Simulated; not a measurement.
# CdMgC2O6, r2SCAN: a self-consistent calculation at fixed positions

Program: an electronic-structure code (development build), plane waves with its own PAW datasets. The cell is strained, with displaced atoms. It was generated, and needn't be a real material.

## Input

Lengths are in Å, energies in eV and positions fractional. Keys for the starting density, mixing and convergence are left out.

```yaml
crystal:
  lattice:
    - [2.388742, 4.093535, 0.008901]
    - [-2.40253, 4.101495, 0.011858]
    - [0.001368, -2.718596, 5.176894]
  atoms:
    - { symbol: Cd, position: [0.988198, 0.972942, 0.969685] }
    - { symbol: Mg, position: [0.511293, 0.487647, 0.48922] }
    - { symbol: C, position: [0.262419, 0.19648, 0.740694] }
    - { symbol: C, position: [0.735772, 0.790567, 0.260549] }
    - { symbol: O, position: [0.749845, 0.766014, 0.844127] }
    - { symbol: O, position: [0.27825, 0.763612, 0.806848] }
    - { symbol: O, position: [0.755963, 0.30696, 0.864268] }
    - { symbol: O, position: [0.251007, 0.237502, 0.177277] }
    - { symbol: O, position: [0.713285, 0.230918, 0.164839] }
    - { symbol: O, position: [0.209474, 0.707803, 0.169207] }
kpoints:
  mp_grid: { grid: [5, 5, 4], shift: [0.5, 0.0, 0.5] }
magnetization:
  spin_polarized: false
scf:
  occupations: { method: methfessel_paxton, width: 0.1444 }
  lower_state_search: "off"
hamiltonian:
  pseudopotentials: { kind: paw }
  xc: r2scan
basis:
  ecutwfc: 500
```

## Result

- Free energy: -14069.5334 eV per cell, -1406.9533 eV per atom (its zero depends on the PAW datasets)
- Energy extrapolated to zero smearing: -14069.5350 eV per cell
- Valence electrons: 74
- k-points at the start of the run: 50
- Spin: not polarised

Electrons near each atom are the smooth valence density's integral over a sphere (radii in Å: Cd 1.40, Mg 1.40, C 1.06, O 0.95). The spheres may overlap, only waves up to 11 Å⁻¹ are summed, and the values aren't ionic charges.

| Atom | Electrons |
|---|---|
| Cd 1 | 23.34 |
| Mg 2 | 9.21 |
| C 3 | 2.80 |
| C 4 | 2.79 |
| O 5 | 5.87 |
| O 6 | 5.84 |
| O 7 | 5.84 |
| O 8 | 5.56 |
| O 9 | 5.71 |
| O 10 | 5.73 |

Long-wave Fourier components of the smooth valence density, as its integral over the cell times exp(-iG·r), in electrons:

| h k l | d, Å | Re | Im |
|---|---|---|---|
| 0 0 1 | 5.184 | 24.2 | 1.96 |
| 0 1 0 | 4.006 | 7.69 | 2.19 |
| 1 0 0 | 3.993 | 6.45 | 1.71 |
| 1 1 -1 | 3.957 | 5.37 | 1.23 |
| 0 1 -1 | 3.650 | 26.3 | -1.15 |
| 1 0 -1 | 3.645 | 24.7 | 0.19 |
| 1 1 0 | 3.632 | 25.4 | 4.48 |
| 0 1 1 | 2.840 | 13.0 | 4.58 |
| 1 0 1 | 2.833 | 15.9 | 4.61 |
| 1 1 -2 | 2.813 | 14.7 | -2.47 |
| 0 0 2 | 2.592 | 2.58 | 5.57 |
| 1 1 1 | 2.483 | 12.2 | 5.10 |
| 0 1 -2 | 2.483 | 9.76 | -3.16 |
| 1 0 -2 | 2.483 | 13.3 | 1.53 |

This state isn't known to be the ground state.
